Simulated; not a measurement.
# RbF, PBE: a self-consistent calculation at fixed positions

Program: an electronic-structure code (development build), plane waves with its own PAW datasets. The cell matches entry 9008708 of the Crystallography Open Database, at 1.011 times its volume per atom.

## Input

Lengths are in Å, energies in eV and positions fractional. Keys for the starting density, mixing and convergence are left out.

```yaml
crystal:
  lattice:
    - [0.0, 2.829901, 2.829901]
    - [2.829901, 0.0, 2.829901]
    - [2.829901, 2.829901, 0.0]
  atoms:
    - { symbol: Rb, position: [0.0, 0.0, 0.0] }
    - { symbol: F, position: [0.5, 0.5, 0.5] }
kpoints:
  mp_grid: { grid: [6, 6, 6], shift: [0.0, 0.0, 0.0] }
magnetization:
  spin_polarized: false
scf:
  occupations: { method: fermi_dirac }
  lower_state_search: "off"
hamiltonian:
  pseudopotentials: { kind: paw }
  xc: pbe
basis:
  ecutwfc: 420
```

## Result

- Free energy: -4078.2369 eV per cell, -2039.1184 eV per atom (its zero depends on the PAW datasets)
- Energy extrapolated to zero smearing: -4078.2369 eV per cell
- Valence electrons: 16
- k-points at the start of the run: 16
- Spin: not polarised

Electrons near each atom are the smooth valence density's integral over a sphere (radii in Å: Rb 1.40, F 0.96). The spheres may overlap, only waves up to 11 Å⁻¹ are summed, and the values aren't ionic charges.

| Atom | Electrons |
|---|---|
| Rb 1 | 7.49 |
| F 2 | 6.68 |

Long-wave Fourier components of the smooth valence density, as its integral over the cell times exp(-iG·r), in electrons:

| h k l | d, Å | Re | Im |
|---|---|---|---|
| 0 1 0 | 3.268 | -1.20 | 0.00 |
| 1 0 0 | 3.268 | -1.20 | 0.00 |
| 0 0 1 | 3.268 | -1.20 | 0.00 |
| 1 1 1 | 3.268 | -1.20 | 0.00 |
| 0 1 1 | 2.830 | 9.30 | 0.00 |
| 1 0 1 | 2.830 | 9.30 | 0.00 |
| 1 1 0 | 2.830 | 9.30 | 0.00 |
| 0 1 -1 | 2.001 | 5.80 | 0.00 |
| 1 0 -1 | 2.001 | 5.80 | 0.00 |
| 1 1 2 | 2.001 | 5.80 | 0.00 |
| 1 2 1 | 2.001 | 5.80 | 0.00 |
| 1 -1 0 | 2.001 | 5.80 | 0.00 |
| 2 1 1 | 2.001 | 5.80 | 0.00 |
| 0 2 1 | 1.706 | -2.22 | 0.00 |

This state isn't known to be the ground state.
